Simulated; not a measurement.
# La2O4Yb2, PBE: a self-consistent calculation at fixed positions

Program: an electronic-structure code (development build), plane waves with its own PAW datasets. The cell is a known structure type with other elements put in, at an estimated volume. It was generated, and needn't be a real material.

## Input

Lengths are in Å, energies in eV and positions fractional. Keys for the starting density, mixing and convergence are left out.

```yaml
crystal:
  lattice:
    - [1.71728496, 2.97442207, 0.0]
    - [-3.43456992, 5.94884415, 0.0]
    - [0.0, -1.98294507, 5.86582064]
  atoms:
    - { symbol: La, position: [0.0, 0.0, 0.0] }
    - { symbol: La, position: [0.0, 0.5, 0.0] }
    - { symbol: O, position: [0.23, 0.115, 0.69] }
    - { symbol: O, position: [0.23, 0.615, 0.69] }
    - { symbol: O, position: [0.77, 0.385, 0.31] }
    - { symbol: O, position: [0.77, 0.885, 0.31] }
    - { symbol: Yb, position: [0.5, 0.25, 0.5] }
    - { symbol: Yb, position: [0.5, 0.75, 0.5] }
kpoints:
  mp_grid: { grid: [6, 3, 3], shift: [0.0, 0.0, 0.0] }
magnetization:
  spin_polarized: true
scf:
  occupations: { method: fermi_dirac, width: 0.024 }
hamiltonian:
  pseudopotentials: { kind: paw }
  xc: pbe
total_charge: 2
basis:
  ecutwfc: 420
```

## Result

- Free energy: -42403.6103 eV per cell, -5300.4513 eV per atom (its zero depends on the PAW datasets)
- Energy extrapolated to zero smearing: -42403.6000 eV per cell
- Valence electrons: 92
- k-points at the start of the run: 28
- Spin: collinear
- Total spin moment of the cell: about 0.6 μB

Electrons near each atom are the smooth valence density's integral over a sphere (radii in Å: La 1.40, O 0.95, Yb 1.40). The spheres may overlap, only waves up to 11 Å⁻¹ are summed, and the values aren't ionic charges. The spin moments are the program's own, from other spheres that don't overlap.

| Atom | Electrons | Spin moment, μB |
|---|---|---|
| La 1 | 8.14 | -0.06 |
| La 2 | 8.14 | -0.06 |
| O 3 | 5.64 | 0.02 |
| O 4 | 5.64 | 0.02 |
| O 5 | 5.64 | 0.02 |
| O 6 | 5.64 | 0.02 |
| Yb 7 | 22.17 | 0.49 |
| Yb 8 | 22.17 | 0.49 |

Long-wave Fourier components of the smooth valence density, as its integral over the cell times exp(-iG·r), in electrons:

| h k l | d, Å | Re | Im |
|---|---|---|---|
| 0 0 1 | 5.866 | -34.7 | 0.00 |
| 0 0 2 | 2.933 | 27.1 | 0.00 |
| 0 2 0 | 2.933 | -22.4 | 0.00 |
| 1 0 0 | 2.933 | -22.4 | 0.00 |
| 1 2 -1 | 2.933 | -22.4 | 0.00 |
| 0 2 -1 | 2.818 | 21.9 | 0.00 |
| 1 0 -1 | 2.818 | 21.9 | 0.00 |
| 1 2 0 | 2.818 | 21.9 | 0.00 |
| 0 2 1 | 2.464 | 47.7 | 0.00 |
| 1 0 1 | 2.464 | 47.7 | 0.00 |
| 1 2 -2 | 2.464 | 47.7 | 0.00 |
| 0 2 -2 | 2.272 | -14.2 | 0.00 |
| 1 0 -2 | 2.272 | -14.2 | 0.00 |
| 1 2 1 | 2.272 | -14.2 | 0.00 |

This state isn't known to be the ground state.
